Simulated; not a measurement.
# H2Ba2, a composed functional: a self-consistent calculation at fixed positions

Program: an electronic-structure code (development build), plane waves with its own PAW datasets. The cell is a known structure type with other elements put in, at an estimated volume, with no exact symmetry. It was generated, and needn't be a real material.

## Input

Lengths are in Å, energies in eV and positions fractional. Keys for the starting density, mixing and convergence are left out.

```yaml
crystal:
  lattice:
    - [4.78824161, -0.00245949, 0.02649286]
    - [2.39704856, -5.66132304, 0.06949999]
    - [-0.02150606, 0.03836143, -3.80268199]
  atoms:
    - { symbol: H, position: [0.490728, 0.930971, 0.248437] }
    - { symbol: H, position: [0.469403, 0.074124, 0.754629] }
    - { symbol: Ba, position: [0.834488, 0.351866, 0.216789] }
    - { symbol: Ba, position: [0.126761, 0.738636, 0.761191] }
kpoints:
  mp_grid: { grid: [4, 3, 5], shift: [0.5, 0.0, 0.5] }
magnetization:
  spin_polarized: false
scf:
  occupations: { method: fermi_dirac }
  lower_state_search: "off"
hamiltonian:
  pseudopotentials: { kind: paw }
  xc: { exchange: { slater: 0.31, rpw86: 0.69 }, correlation: pbe }
basis:
  ecutwfc: 420
```

## Result

- Free energy: -11861.2128 eV per cell, -2965.3032 eV per atom (its zero depends on the PAW datasets)
- Energy extrapolated to zero smearing: -11861.1565 eV per cell
- Valence electrons: 22
- k-points at the start of the run: 30
- Spin: not polarised

Electrons near each atom are the smooth valence density's integral over a sphere (radii in Å: H 0.66, Ba 1.40). The spheres may overlap, only waves up to 11 Å⁻¹ are summed, and the values aren't ionic charges.

| Atom | Electrons |
|---|---|
| H 1 | 0.51 |
| H 2 | 0.51 |
| Ba 3 | 7.39 |
| Ba 4 | 7.39 |

Long-wave Fourier components of the smooth valence density, as its integral over the cell times exp(-iG·r), in electrons:

| h k l | d, Å | Re | Im |
|---|---|---|---|
| 0 1 0 | 5.659 | -2.98 | 1.35 |
| 1 1 0 | 4.411 | 4.35 | -1.16 |
| 1 0 0 | 4.408 | 5.07 | 0.58 |
| 0 0 1 | 3.802 | 1.35 | 0.09 |
| 0 1 -1 | 3.186 | 5.46 | -2.29 |
| 0 1 1 | 3.127 | -6.15 | 1.51 |
| 1 2 0 | 2.965 | -6.74 | 2.73 |
| 1 -1 0 | 2.962 | -7.04 | -2.67 |
| 1 1 -1 | 2.906 | 6.05 | -1.24 |
| 1 0 -1 | 2.883 | -4.41 | -0.27 |
| 1 0 1 | 2.876 | 5.28 | 1.04 |
| 1 1 1 | 2.854 | -5.16 | 0.37 |
| 0 2 0 | 2.830 | -3.18 | 2.49 |
| 2 1 0 | 2.394 | 5.08 | 0.06 |

This state isn't known to be the ground state.
